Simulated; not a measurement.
# TbBi, PBE with spin-orbit coupling: a self-consistent calculation at fixed positions

Program: an electronic-structure code (development build), plane waves with its own PAW datasets. The cell is strained, with displaced atoms. It was generated, and needn't be a real material.

## Input

Lengths are in Å, energies in eV and positions fractional. Keys for the starting density, mixing and convergence are left out.

```yaml
crystal:
  lattice:
    - [-0.016616, 3.248318, 3.180362]
    - [3.142376, -0.019879, 3.183625]
    - [3.111214, 3.22042, 0.011282]
  atoms:
    - { symbol: Tb, position: [0.995962, 0.017351, 0.00333], spin: 6, spin_axis: [-0.30244, -0.53272, 0.7904] }
    - { symbol: Bi, position: [0.488243, 0.497084, 0.512714] }
kpoints:
  mp_grid: { grid: [5, 5, 5], shift: [0.0, 0.5, 0.5] }
magnetization:
  noncollinear: true
  spin_orbit: true
scf:
  occupations: { method: fermi_dirac, width: 0.016 }
hamiltonian:
  pseudopotentials: { kind: paw_fr }
  xc: pbe
basis:
  ecutwfc: 420
```

## Result

- Free energy: -22394.9631 eV per cell, -11197.4816 eV per atom (its zero depends on the PAW datasets)
- Energy extrapolated to zero smearing: -22394.9615 eV per cell
- Valence electrons: 34
- k-points at the start of the run: 125
- Spin: spinor wavefunctions
- Total spin moment of the cell: about (0.0, 0.0, 5.8) μB

Electrons near each atom are the smooth valence density's integral over a sphere (radii in Å: Tb 1.40, Bi 1.40). The spheres may overlap, only waves up to 11 Å⁻¹ are summed, and the values aren't ionic charges. The spin moments are the program's own, under a smooth weight round each atom that overlaps its neighbours', so an atom can show some of a neighbour's spin and they needn't add up to the total.

| Atom | Electrons | Spin moment (x, y, z), μB |
|---|---|---|
| Tb 1 | 16.69 | 0.04, -0.01, 5.51 |
| Bi 2 | 13.11 | 0.00, 0.00, -0.01 |

Long-wave Fourier components of the smooth valence density, as its integral over the cell times exp(-iG·r), in electrons:

| h k l | d, Å | Re | Im |
|---|---|---|---|
| 0 1 0 | 3.698 | 3.44 | -1.62 |
| 1 0 0 | 3.692 | 3.54 | -0.38 |
| 1 1 1 | 3.667 | 3.45 | -1.50 |
| 0 0 1 | 3.650 | 3.55 | 0.49 |
| 1 0 1 | 3.244 | 20.8 | 0.00 |
| 1 1 0 | 3.176 | 20.3 | -0.22 |
| 0 1 1 | 3.135 | 20.0 | -2.05 |
| 2 1 1 | 2.272 | 14.3 | -0.25 |
| 1 -1 0 | 2.271 | 14.3 | 1.50 |
| 0 1 -1 | 2.267 | 14.3 | -0.26 |
| 1 1 2 | 2.238 | 14.0 | -1.46 |
| 1 2 1 | 2.236 | 13.9 | -1.71 |
| 1 0 -1 | 2.226 | 13.9 | 1.20 |
| 2 0 1 | 1.955 | 3.37 | -0.06 |

This state isn't known to be the ground state. An open f shell has many self-consistent states, and a run often ends in a higher one.
